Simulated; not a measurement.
# B2Os3Zn, a composed functional: a self-consistent calculation at fixed positions

Program: an electronic-structure code (development build), plane waves with its own PAW datasets. The cell is a known structure type with other elements put in, at an estimated volume. It was generated, and needn't be a real material.

## Input

Lengths are in Å, energies in eV and positions fractional. Keys for the starting density, mixing and convergence are left out.

```yaml
crystal:
  lattice:
    - [5.189676, 0.0, 0.0]
    - [-2.594838, 4.494392, 0.0]
    - [0.0, 0.0, 2.914971]
  atoms:
    - { symbol: B, position: [0.3333, 0.6667, 0.0] }
    - { symbol: B, position: [0.6666, 0.3333, 0.0] }
    - { symbol: Os, position: [0.5, 0.0, 0.5] }
    - { symbol: Os, position: [0.5, 0.5, 0.5] }
    - { symbol: Os, position: [0.0, 0.5, 0.5] }
    - { symbol: Zn, position: [0.0, 0.0, 0.0] }
kpoints:
  mp_grid: { grid: [4, 4, 6], shift: [0.0, 0.0, 0.5] }
magnetization:
  spin_polarized: false
scf:
  occupations: { method: cold, width: 0.0341 }
  lower_state_search: "off"
hamiltonian:
  pseudopotentials: { kind: paw }
  xc: { exchange: slater, correlation: pbe }
basis:
  ecutwfc: 420
```

## Result

- Free energy: -36593.3687 eV per cell, -6098.8948 eV per atom (its zero depends on the PAW datasets)
- Energy extrapolated to zero smearing: -36593.3689 eV per cell
- Valence electrons: 66
- k-points at the start of the run: 21
- Spin: not polarised

Electrons near each atom are the smooth valence density's integral over a sphere (radii in Å: B 1.15, Os 1.40, Zn 1.40). The spheres may overlap, only waves up to 11 Å⁻¹ are summed, and the values aren't ionic charges.

| Atom | Electrons |
|---|---|
| B 1 | 3.84 |
| B 2 | 3.84 |
| Os 3 | 15.62 |
| Os 4 | 15.62 |
| Os 5 | 15.62 |
| Zn 6 | 11.14 |

Long-wave Fourier components of the smooth valence density, as its integral over the cell times exp(-iG·r), in electrons:

| h k l | d, Å | Re | Im |
|---|---|---|---|
| 0 1 0 | 4.494 | -4.33 | 0.00 |
| 1 0 0 | 4.494 | -4.33 | 0.00 |
| 1 -1 0 | 4.494 | -4.33 | 0.00 |
| 0 0 1 | 2.915 | -15.3 | 0.00 |
| 1 1 0 | 2.595 | 2.07 | 0.00 |
| 1 -2 0 | 2.595 | 2.07 | 0.00 |
| 2 -1 0 | 2.595 | 2.07 | 0.00 |
| 0 1 1 | 2.446 | 13.4 | 0.00 |
| 0 1 -1 | 2.446 | 13.4 | 0.00 |
| 1 0 1 | 2.446 | 13.4 | 0.00 |
| 1 0 -1 | 2.446 | 13.4 | 0.00 |
| 1 -1 1 | 2.446 | 13.4 | 0.00 |
| 1 -1 -1 | 2.446 | 13.4 | 0.00 |
| 0 2 0 | 2.247 | 24.9 | 0.00 |

This state isn't known to be the ground state.
